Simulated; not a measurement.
# SnSe4Cu2Zn, PBE: a self-consistent calculation at fixed positions

Program: an electronic-structure code (development build), plane waves with its own PAW datasets. The cell is strained, with displaced atoms. It was generated, and needn't be a real material.

## Input

Lengths are in Å, energies in eV and positions fractional. Keys for the starting density, mixing and convergence are left out.

```yaml
crystal:
  lattice:
    - [-0.001501, 5.54055, -0.001092]
    - [5.53457, -0.001501, 0.003053]
    - [2.763492, 2.770613, -5.529849]
  atoms:
    - { symbol: Sn, position: [0.510383, 0.500343, 0.007571] }
    - { symbol: Se, position: [0.635248, 0.607839, 0.274182] }
    - { symbol: Se, position: [0.396713, 0.905111, 0.728989] }
    - { symbol: Se, position: [0.083824, 0.102442, 0.28219] }
    - { symbol: Se, position: [0.895836, 0.389488, 0.741354] }
    - { symbol: Cu, position: [0.755286, 0.239897, 0.532947] }
    - { symbol: Cu, position: [0.226193, 0.745196, 0.517003] }
    - { symbol: Zn, position: [0.994169, 0.009198, 0.001371] }
kpoints:
  mp_grid: { grid: [4, 4, 3], shift: [0.5, 0.5, 0.0] }
magnetization:
  spin_polarized: false
scf:
  occupations: { method: fermi_dirac }
  lower_state_search: "off"
hamiltonian:
  pseudopotentials: { kind: paw }
  xc: pbe
basis:
  ecutwfc: 420
```

## Result

- Free energy: -44472.0309 eV per cell, -5559.0039 eV per atom (its zero depends on the PAW datasets)
- Energy extrapolated to zero smearing: -44472.0273 eV per cell
- Valence electrons: 128
- k-points at the start of the run: 24
- Spin: not polarised

Electrons near each atom are the smooth valence density's integral over a sphere (radii in Å: Sn 1.40, Se 1.40, Cu 1.40, Zn 1.40). The spheres may overlap, only waves up to 11 Å⁻¹ are summed, and the values aren't ionic charges.

| Atom | Electrons |
|---|---|
| Sn 1 | 12.41 |
| Se 2 | 15.22 |
| Se 3 | 15.24 |
| Se 4 | 15.21 |
| Se 5 | 15.44 |
| Cu 6 | 19.01 |
| Cu 7 | 18.81 |
| Zn 8 | 11.45 |

Long-wave Fourier components of the smooth valence density, as its integral over the cell times exp(-iG·r), in electrons:

| h k l | d, Å | Re | Im |
|---|---|---|---|
| 0 0 1 | 5.531 | -19.8 | 5.07 |
| 1 0 1 | 4.955 | -2.31 | -0.17 |
| 1 0 0 | 4.953 | 5.13 | 4.70 |
| 0 1 0 | 4.952 | 0.92 | -1.23 |
| 0 1 1 | 4.947 | 0.44 | 0.10 |
| 1 -1 0 | 3.917 | -13.1 | -0.93 |
| 1 1 1 | 3.915 | -12.9 | -5.37 |
| 1 -1 1 | 3.198 | 44.1 | -49.0 |
| 1 1 0 | 3.196 | 45.7 | -41.2 |
| 1 -1 -1 | 3.195 | 45.3 | 50.4 |
| 1 1 2 | 3.195 | 50.9 | 37.0 |
| 1 0 2 | 3.070 | 2.52 | -0.09 |
| 0 1 -1 | 3.070 | -4.11 | -1.78 |
| 1 0 -1 | 3.069 | -3.69 | 2.78 |

This state isn't known to be the ground state.
